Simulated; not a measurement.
# BaCeNi2O5, PBE +U: a self-consistent calculation at fixed positions

Program: an electronic-structure code (development build), plane waves with its own PAW datasets. The cell is a known structure type with other elements put in, at an estimated volume. It was generated, and needn't be a real material.

## Input

Lengths are in Å, energies in eV and positions fractional. Keys for the starting density, mixing and convergence are left out.

```yaml
crystal:
  lattice:
    - [3.88714538, 0.0, 0.0]
    - [0.0, 3.88714538, 0.0]
    - [0.0, 0.0, 7.49256806]
  atoms:
    - { symbol: Ba, position: [0.0, 0.0, 0.0] }
    - { symbol: Ce, position: [0.0, 0.0, 0.5], spin: 1.0 }
    - { symbol: Ni, position: [0.5, 0.5, 0.2593], spin: -2.0 }
    - { symbol: Ni, position: [0.5, 0.5, 0.7407], spin: 2.0 }
    - { symbol: O, position: [0.5, 0.5, 0.0] }
    - { symbol: O, position: [0.0, 0.5, 0.3122] }
    - { symbol: O, position: [0.5, 0.0, 0.3122] }
    - { symbol: O, position: [0.0, 0.5, 0.6878] }
    - { symbol: O, position: [0.5, 0.0, 0.6878] }
kpoints:
  mp_grid: { grid: [5, 5, 3], shift: [0.0, 0.0, 0.0] }
magnetization:
  spin_polarized: true
scf:
  occupations: { method: fermi_dirac }
hamiltonian:
  pseudopotentials: { kind: paw }
  xc: pbe
  hubbard:
    projectors: all-electron-ortho-atomic
    sites:
      - { species: Ce, l: f, u_eff: 4.44 }
      - { species: Ni, l: d, u_eff: 1.89 }
basis:
  ecutwfc: 420
```

## Result

- Free energy: -27044.4903 eV per cell, -3004.9434 eV per atom (its zero depends on the PAW datasets)
- Energy extrapolated to zero smearing: -27044.4496 eV per cell
- Valence electrons: 88
- k-points at the start of the run: 38 (the crystal's symmetry wasn't imposed)
- Spin: collinear
- Total spin moment of the cell: about 0.4 μB

Electrons near each atom are the smooth valence density's integral over a sphere (radii in Å: Ba 1.40, Ce 1.40, Ni 1.38, O 0.95). The spheres may overlap, only waves up to 11 Å⁻¹ are summed, and the values aren't ionic charges. The spin moments are the program's own, from other spheres that don't overlap.

| Atom | Electrons | Spin moment, μB |
|---|---|---|
| Ba 1 | 7.37 | 0.00 |
| Ce 2 | 9.38 | 0.48 |
| Ni 3 | 18.08 | -1.29 |
| Ni 4 | 18.07 | 1.28 |
| O 5 | 5.69 | 0.00 |
| O 6 | 5.71 | -0.07 |
| O 7 | 5.71 | -0.10 |
| O 8 | 5.71 | 0.05 |
| O 9 | 5.71 | 0.03 |

Long-wave Fourier components of the smooth valence density, as its integral over the cell times exp(-iG·r), in electrons:

| h k l | d, Å | Re | Im |
|---|---|---|---|
| 0 0 1 | 7.493 | -6.77 | 0.00 |
| 0 1 0 | 3.887 | -23.3 | 0.00 |
| 1 0 0 | 3.887 | -23.3 | 0.00 |
| 0 0 2 | 3.746 | -27.4 | 0.00 |
| 0 1 1 | 3.450 | -4.58 | 0.00 |
| 0 1 -1 | 3.450 | -4.58 | 0.00 |
| 1 0 1 | 3.450 | -4.59 | 0.00 |
| 1 0 -1 | 3.450 | -4.59 | 0.00 |
| 1 1 0 | 2.749 | 19.7 | 0.00 |
| 1 -1 0 | 2.749 | 19.7 | 0.00 |
| 0 1 2 | 2.697 | 27.7 | 0.00 |
| 0 1 -2 | 2.697 | 27.7 | 0.00 |
| 1 0 2 | 2.697 | 27.7 | 0.00 |
| 1 0 -2 | 2.697 | 27.7 | 0.00 |

This state isn't known to be the ground state. An open f shell has many self-consistent states, and a run often ends in a higher one.
